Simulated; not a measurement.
# Sc5P5V2Se2, PBE: a self-consistent calculation at fixed positions

Program: an electronic-structure code (development build), plane waves with its own PAW datasets. The cell is a stack of two films. It was generated, and needn't be a real material.

## Input

Lengths are in Å, energies in eV and positions fractional. Keys for the starting density, mixing and convergence are left out.

```yaml
crystal:
  lattice:
    - [3.683656, -0.055259, 0.007221]
    - [1.889683, -3.173381, -0.05083]
    - [0.043672, 0.380164, 21.585043]
  atoms:
    - { symbol: Sc, position: [0.763563, 0.660515, 0.115018] }
    - { symbol: Sc, position: [0.121647, 0.993805, 0.250905] }
    - { symbol: Sc, position: [0.449887, 0.322749, 0.39381] }
    - { symbol: Sc, position: [0.810245, 0.618297, 0.542896] }
    - { symbol: Sc, position: [0.159558, 0.970561, 0.687138] }
    - { symbol: P, position: [0.190803, 0.922368, 0.034555] }
    - { symbol: P, position: [0.499255, 0.303458, 0.18265] }
    - { symbol: P, position: [0.814143, 0.664607, 0.317028] }
    - { symbol: P, position: [0.136179, 0.958599, 0.47357] }
    - { symbol: P, position: [0.483584, 0.307803, 0.623419] }
    - { symbol: V, position: [0.210896, 0.493439, 0.76879] }
    - { symbol: V, position: [0.209593, 0.442909, 0.885124] }
    - { symbol: Se, position: [0.535353, 0.806364, 0.820232] }
    - { symbol: Se, position: [0.934197, 0.102269, 0.953798] }
kpoints:
  mp_grid: { grid: [6, 6, 1], shift: [0.5, 0.5, 0.0] }
magnetization:
  spin_polarized: false
scf:
  occupations: { method: fermi_dirac }
  lower_state_search: "off"
hamiltonian:
  pseudopotentials: { kind: paw }
  xc: pbe
basis:
  ecutwfc: 420
```

## Result

- Free energy: -31230.9496 eV per cell, -2230.7821 eV per atom (its zero depends on the PAW datasets)
- Energy extrapolated to zero smearing: -31230.8045 eV per cell
- Valence electrons: 138
- k-points at the start of the run: 18
- Spin: not polarised

Electrons near each atom are the smooth valence density's integral over a sphere (radii in Å: Sc 1.40, P 1.39, V 1.40, Se 1.40). The spheres may overlap, only waves up to 11 Å⁻¹ are summed, and the values aren't ionic charges.

| Atom | Electrons |
|---|---|
| Sc 1 | 9.70 |
| Sc 2 | 9.83 |
| Sc 3 | 9.56 |
| Sc 4 | 9.63 |
| Sc 5 | 9.90 |
| P 6 | 5.03 |
| P 7 | 4.83 |
| P 8 | 4.75 |
| P 9 | 4.69 |
| P 10 | 4.72 |
| V 11 | 12.58 |
| V 12 | 12.37 |
| Se 13 | 15.55 |
| Se 14 | 15.55 |

Long-wave Fourier components of the smooth valence density, as its integral over the cell times exp(-iG·r), in electrons:

| h k l | d, Å | Re | Im |
|---|---|---|---|
| 0 0 1 | 21.575 | 14.5 | 20.9 |
| 0 0 2 | 10.787 | -10.0 | 17.7 |
| 0 0 3 | 7.192 | -12.0 | 3.61 |
| 0 0 4 | 5.394 | -0.74 | -1.14 |
| 0 0 5 | 4.315 | 1.45 | 6.90 |
| 0 0 6 | 3.596 | -5.64 | 6.52 |
| 1 1 0 | 3.220 | -1.65 | -3.92 |
| 1 1 -1 | 3.191 | 4.32 | 2.65 |
| 1 1 1 | 3.179 | 1.94 | -9.69 |
| 0 1 0 | 3.143 | -0.81 | 5.40 |
| 1 0 0 | 3.136 | 7.51 | -11.0 |
| 0 1 -1 | 3.126 | 11.1 | 5.25 |
| 1 0 1 | 3.113 | 21.7 | -1.34 |
| 1 1 -2 | 3.097 | 15.7 | 0.11 |

This state isn't known to be the ground state.
